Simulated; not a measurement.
# BiKO6Li6, r2SCAN: a self-consistent calculation at fixed positions

Program: an electronic-structure code (development build), plane waves with its own PAW datasets. The cell is strained, with displaced atoms. It was generated, and needn't be a real material.

## Input

Lengths are in Å, energies in eV and positions fractional. Keys for the starting density, mixing and convergence are left out.

```yaml
crystal:
  lattice:
    - [4.245508, 2.37651, 2.409465]
    - [-4.383349, 2.501405, 2.523231]
    - [0.039242, -4.799336, 2.387829]
  atoms:
    - { symbol: Bi, position: [0.988567, 0.985769, 0.985806] }
    - { symbol: K, position: [0.512916, 0.506823, 0.502607] }
    - { symbol: O, position: [0.261835, 0.915016, 0.272313] }
    - { symbol: O, position: [0.266658, 0.268591, 0.902077] }
    - { symbol: O, position: [0.926983, 0.279939, 0.274735] }
    - { symbol: O, position: [0.715644, 0.083369, 0.728753] }
    - { symbol: O, position: [0.088874, 0.717886, 0.715603] }
    - { symbol: O, position: [0.72734, 0.722902, 0.122744] }
    - { symbol: Li, position: [0.654672, 0.342671, 0.988881] }
    - { symbol: Li, position: [0.012199, 0.65734, 0.350138] }
    - { symbol: Li, position: [0.337471, 0.986774, 0.643175] }
    - { symbol: Li, position: [0.350016, 0.66445, 0.006049] }
    - { symbol: Li, position: [0.991259, 0.349223, 0.641205] }
    - { symbol: Li, position: [0.650607, 0.99035, 0.345123] }
kpoints:
  mp_grid: { grid: [4, 4, 4], shift: [0.0, 0.5, 0.0] }
magnetization:
  spin_polarized: false
scf:
  occupations: { method: methfessel_paxton, width: 0.0401 }
  lower_state_search: "off"
hamiltonian:
  pseudopotentials: { kind: paw }
  xc: r2scan
basis:
  ecutwfc: 500
```

## Result

- Free energy: -18605.4958 eV per cell, -1328.9640 eV per atom (its zero depends on the PAW datasets)
- Energy extrapolated to zero smearing: -18605.4958 eV per cell
- Valence electrons: 78
- k-points at the start of the run: 32
- Spin: not polarised

Electrons near each atom are the smooth valence density's integral over a sphere (radii in Å: Bi 1.40, K 1.40, O 0.95, Li 1.40). The spheres may overlap, only waves up to 11 Å⁻¹ are summed, and the values aren't ionic charges.

| Atom | Electrons |
|---|---|
| Bi 1 | 13.09 |
| K 2 | 7.85 |
| O 3 | 5.74 |
| O 4 | 5.69 |
| O 5 | 5.70 |
| O 6 | 5.73 |
| O 7 | 5.73 |
| O 8 | 5.72 |
| Li 9 | 3.55 |
| Li 10 | 4.00 |
| Li 11 | 3.86 |
| Li 12 | 3.51 |
| Li 13 | 3.71 |
| Li 14 | 3.70 |

Long-wave Fourier components of the smooth valence density, as the integral over the cell of the density times exp(-iG·r), in electrons:

| h k l | d, Å | Re | Im |
|---|---|---|---|
| 0 1 0 | 5.329 | 9.97 | 1.74 |
| 1 0 0 | 5.144 | 10.6 | 0.60 |
| 0 0 1 | 5.091 | 8.38 | 0.21 |
| 1 -1 0 | 4.312 | 6.91 | -0.52 |
| 0 1 -1 | 4.263 | 6.31 | -1.27 |
| 1 0 -1 | 4.159 | 6.16 | 0.18 |
| 1 -1 1 | 3.294 | 13.8 | -0.40 |
| 1 1 0 | 3.293 | 10.7 | 0.09 |
| 0 1 1 | 3.288 | 13.1 | 0.39 |
| 1 -1 -1 | 3.287 | 13.7 | 0.87 |
| 1 1 -1 | 3.270 | 15.5 | 0.36 |
| 1 0 1 | 3.246 | 11.5 | 0.07 |
| 1 -2 0 | 2.671 | -11.8 | -0.57 |
| 0 2 0 | 2.665 | 0.12 | 0.99 |

This state isn't known to be the ground state.
